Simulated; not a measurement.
# Ga4Ag3Cu, PBE with spin-orbit coupling: a self-consistent calculation at fixed positions

Program: an electronic-structure code (development build), plane waves with its own PAW datasets. The cell is a crystal's, with a point defect. It was generated, and needn't be a real material.

## Input

Lengths are in Å, energies in eV and positions fractional. Keys for the starting density, mixing and convergence are left out.

```yaml
crystal:
  lattice:
    - [6.325173, -0.0547, 0.042876]
    - [-0.0547, 6.447333, -0.044251]
    - [0.021438, -0.022125, 3.104292]
  atoms:
    - { symbol: Ga, position: [0.251328, 0.297267, 0.434465] }
    - { symbol: Ga, position: [0.273676, 0.801623, 0.541964] }
    - { symbol: Ga, position: [0.748749, 0.264196, 0.592042] }
    - { symbol: Ga, position: [0.741924, 0.75697, 0.466725] }
    - { symbol: Ag, position: [0.95819, 0.01616, 0.082253] }
    - { symbol: Ag, position: [0.033764, 0.479089, 0.057158] }
    - { symbol: Cu, position: [0.500215, 0.027069, 0.010581], spin: 1, spin_axis: [0.00691, -0.00713, 0.99995] }
    - { symbol: Ag, position: [0.520765, 0.540861, 0.000802] }
kpoints:
  mp_grid: { grid: [3, 3, 6], shift: [0.0, 0.5, 0.0] }
magnetization:
  noncollinear: true
  spin_orbit: true
scf:
  occupations: { method: fermi_dirac, width: 0.0119 }
hamiltonian:
  pseudopotentials: { kind: paw_fr }
  xc: pbe
basis:
  ecutwfc: 420
```

## Result

- Free energy: -44534.6510 eV per cell, -5566.8314 eV per atom (its zero depends on the PAW datasets)
- Energy extrapolated to zero smearing: -44534.6504 eV per cell
- Valence electrons: 128
- k-points at the start of the run: 54
- Spin: spinor wavefunctions, with every site's spin moment under 0.01 μB

Electrons near each atom are the smooth valence density's integral over a sphere (radii in Å: Ga 1.40, Ag 1.40, Cu 1.40). The spheres may overlap, only waves up to 11 Å⁻¹ are summed, and the values aren't ionic charges.

| Atom | Electrons |
|---|---|
| Ga 1 | 12.35 |
| Ga 2 | 12.02 |
| Ga 3 | 12.17 |
| Ga 4 | 12.19 |
| Ag 5 | 18.22 |
| Ag 6 | 18.36 |
| Cu 7 | 18.55 |
| Ag 8 | 18.31 |

Long-wave Fourier components of the smooth valence density, as its integral over the cell times exp(-iG·r), in electrons:

| h k l | d, Å | Re | Im |
|---|---|---|---|
| 0 1 0 | 6.446 | 0.74 | -2.70 |
| 1 0 0 | 6.324 | -3.97 | 3.21 |
| 1 -1 0 | 4.553 | -1.34 | 11.2 |
| 1 1 0 | 4.476 | -2.88 | -1.90 |
| 0 2 0 | 3.223 | 17.5 | 2.74 |
| 2 0 0 | 3.162 | 13.9 | -0.46 |
| 0 0 1 | 3.104 | 16.8 | -10.2 |
| 1 -2 0 | 2.892 | -9.34 | -11.8 |
| 2 -1 0 | 2.858 | 3.27 | 16.3 |
| 1 2 0 | 2.852 | 10.6 | 9.36 |
| 2 1 0 | 2.820 | 1.68 | 13.2 |
| 0 1 -1 | 2.812 | 1.69 | -2.14 |
| 1 0 1 | 2.801 | -6.69 | -6.71 |
| 0 1 1 | 2.782 | 1.27 | -4.76 |

This state isn't known to be the ground state.
